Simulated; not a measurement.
# PuS, r2SCAN: a self-consistent calculation at fixed positions

Program: an electronic-structure code (development build), plane waves with its own PAW datasets. The cell matches entry 1537639 of the Crystallography Open Database, at 1.043 times its volume per atom.

## Input

Lengths are in Å, energies in eV and positions fractional. Keys for the starting density, mixing and convergence are left out.

```yaml
crystal:
  lattice:
    - [0.0, 2.804244, 2.804244]
    - [2.804244, 0.0, 2.804244]
    - [2.804244, 2.804244, 0.0]
  atoms:
    - { symbol: Pu, position: [0.0, 0.0, 0.0] }
    - { symbol: S, position: [0.5, 0.5, 0.5] }
kpoints:
  mp_grid: { grid: [6, 6, 6], shift: [0.0, 0.0, 0.0] }
magnetization:
  spin_polarized: false
scf:
  occupations: { method: gaussian, width: 0.0745 }
  lower_state_search: standard
hamiltonian:
  pseudopotentials: { kind: paw }
  xc: r2scan
basis:
  ecutwfc: 500
```

## Result

- Free energy: -15985.5247 eV per cell, -7992.7624 eV per atom (its zero depends on the PAW datasets)
- Energy extrapolated to zero smearing: -15985.5218 eV per cell
- Valence electrons: 22
- k-points at the start of the run: 112 (the crystal's symmetry wasn't imposed)
- Spin: not polarised

Electrons near each atom are the smooth valence density's integral over a sphere (radii in Å: Pu 1.40, S 1.32). The spheres may overlap, only waves up to 11 Å⁻¹ are summed, and the values aren't ionic charges.

| Atom | Electrons |
|---|---|
| Pu 1 | 13.26 |
| S 2 | 5.55 |

Long-wave Fourier components of the smooth valence density, as the integral over the cell of the density times exp(-iG·r), in electrons:

| h k l | d, Å | Re | Im |
|---|---|---|---|
| 0 1 0 | 3.238 | 5.15 | 0.00 |
| 1 0 0 | 3.238 | 5.15 | 0.00 |
| 0 0 1 | 3.238 | 5.15 | 0.00 |
| 1 1 1 | 3.238 | 5.15 | 0.00 |
| 0 1 1 | 2.804 | 9.08 | 0.00 |
| 1 0 1 | 2.804 | 9.08 | 0.00 |
| 1 1 0 | 2.804 | 9.08 | 0.00 |
| 1 -1 0 | 1.983 | 4.15 | 0.00 |
| 0 1 -1 | 1.983 | 4.15 | 0.00 |
| 1 0 -1 | 1.983 | 4.15 | 0.00 |
| 1 1 2 | 1.983 | 4.15 | 0.00 |
| 1 2 1 | 1.983 | 4.15 | 0.00 |
| 2 1 1 | 1.983 | 4.15 | 0.00 |
| 1 -1 1 | 1.691 | 1.86 | 0.00 |

This state isn't known to be the ground state.
